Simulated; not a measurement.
# Bi2Li2Mn2O8, a composed functional: a self-consistent calculation at fixed positions

Program: an electronic-structure code (development build), plane waves with its own PAW datasets. The cell is a known structure type with other elements put in, at an estimated volume. It was generated, and needn't be a real material.

## Input

Lengths are in Å, energies in eV and positions fractional. Keys for the starting density, mixing and convergence are left out.

```yaml
crystal:
  lattice:
    - [5.25982678, 0.0, 0.0]
    - [-2.62991339, 4.55514721, 0.0]
    - [0.0, 0.0, 8.8598779]
  atoms:
    - { symbol: Bi, position: [0.0, 0.0, 0.0] }
    - { symbol: Bi, position: [0.0, 0.0, 0.5] }
    - { symbol: Li, position: [0.3333, 0.6667, 0.183] }
    - { symbol: Li, position: [0.6667, 0.3333, 0.683] }
    - { symbol: Mn, position: [0.3333, 0.6667, 0.7931] }
    - { symbol: Mn, position: [0.6667, 0.3333, 0.2931] }
    - { symbol: O, position: [0.3333, 0.6667, 0.9706] }
    - { symbol: O, position: [0.6667, 0.3333, 0.4706] }
    - { symbol: O, position: [0.3951, 0.3567, 0.2357] }
    - { symbol: O, position: [0.6433, 0.0384, 0.2357] }
    - { symbol: O, position: [0.9616, 0.6049, 0.2357] }
    - { symbol: O, position: [0.3567, 0.3951, 0.7357] }
    - { symbol: O, position: [0.0384, 0.6433, 0.7357] }
    - { symbol: O, position: [0.6049, 0.9616, 0.7357] }
kpoints:
  mp_grid: { grid: [4, 4, 2], shift: [0.0, 0.0, 0.0] }
magnetization:
  spin_polarized: false
scf:
  occupations: { method: fermi_dirac, width: 0.0142 }
  lower_state_search: "off"
hamiltonian:
  pseudopotentials: { kind: paw }
  xc:
    exchange: { pbe: { weight: 1.0, kappa: 0.748, mu: 0.1319 } }
    correlation: lyp
basis:
  ecutwfc: 420
```

## Result

- Free energy: -37073.2367 eV per cell, -2648.0883 eV per atom (its zero depends on the PAW datasets)
- Energy extrapolated to zero smearing: -37073.2347 eV per cell
- Valence electrons: 114
- k-points at the start of the run: 14
- Spin: not polarised

Electrons near each atom are the smooth valence density's integral over a sphere (radii in Å: Bi 1.40, Li 1.40, Mn 1.40, O 0.95). The spheres may overlap, only waves up to 11 Å⁻¹ are summed, and the values aren't ionic charges.

| Atom | Electrons |
|---|---|
| Bi 1 | 12.49 |
| Bi 2 | 12.49 |
| Li 3 | 4.13 |
| Li 4 | 4.13 |
| Mn 5 | 19.22 |
| Mn 6 | 19.22 |
| O 7 | 5.76 |
| O 8 | 5.76 |
| O 9 | 5.76 |
| O 10 | 5.76 |
| O 11 | 5.76 |
| O 12 | 5.76 |
| O 13 | 5.76 |
| O 14 | 5.76 |

Long-wave Fourier components of the smooth valence density, as its integral over the cell times exp(-iG·r), in electrons:

| h k l | d, Å | Re | Im |
|---|---|---|---|
| 1 0 0 | 4.555 | -3.01 | 0.00 |
| 0 1 0 | 4.555 | -3.01 | 0.00 |
| 1 -1 0 | 4.555 | -3.03 | 0.00 |
| 0 0 2 | 4.430 | -23.9 | 7.29 |
| 0 1 1 | 4.051 | -22.0 | 15.4 |
| 0 1 -1 | 4.051 | 22.0 | 15.4 |
| 1 0 1 | 4.051 | 22.0 | -15.4 |
| 1 0 -1 | 4.051 | -22.0 | -15.4 |
| 1 -1 1 | 4.051 | -22.0 | 15.4 |
| 1 -1 -1 | 4.051 | 22.0 | 15.4 |
| 0 1 2 | 3.176 | 26.6 | -4.89 |
| 0 1 -2 | 3.176 | 26.6 | 4.89 |
| 1 0 2 | 3.176 | 26.6 | -4.89 |
| 1 0 -2 | 3.176 | 26.6 | 4.89 |

This state isn't known to be the ground state.
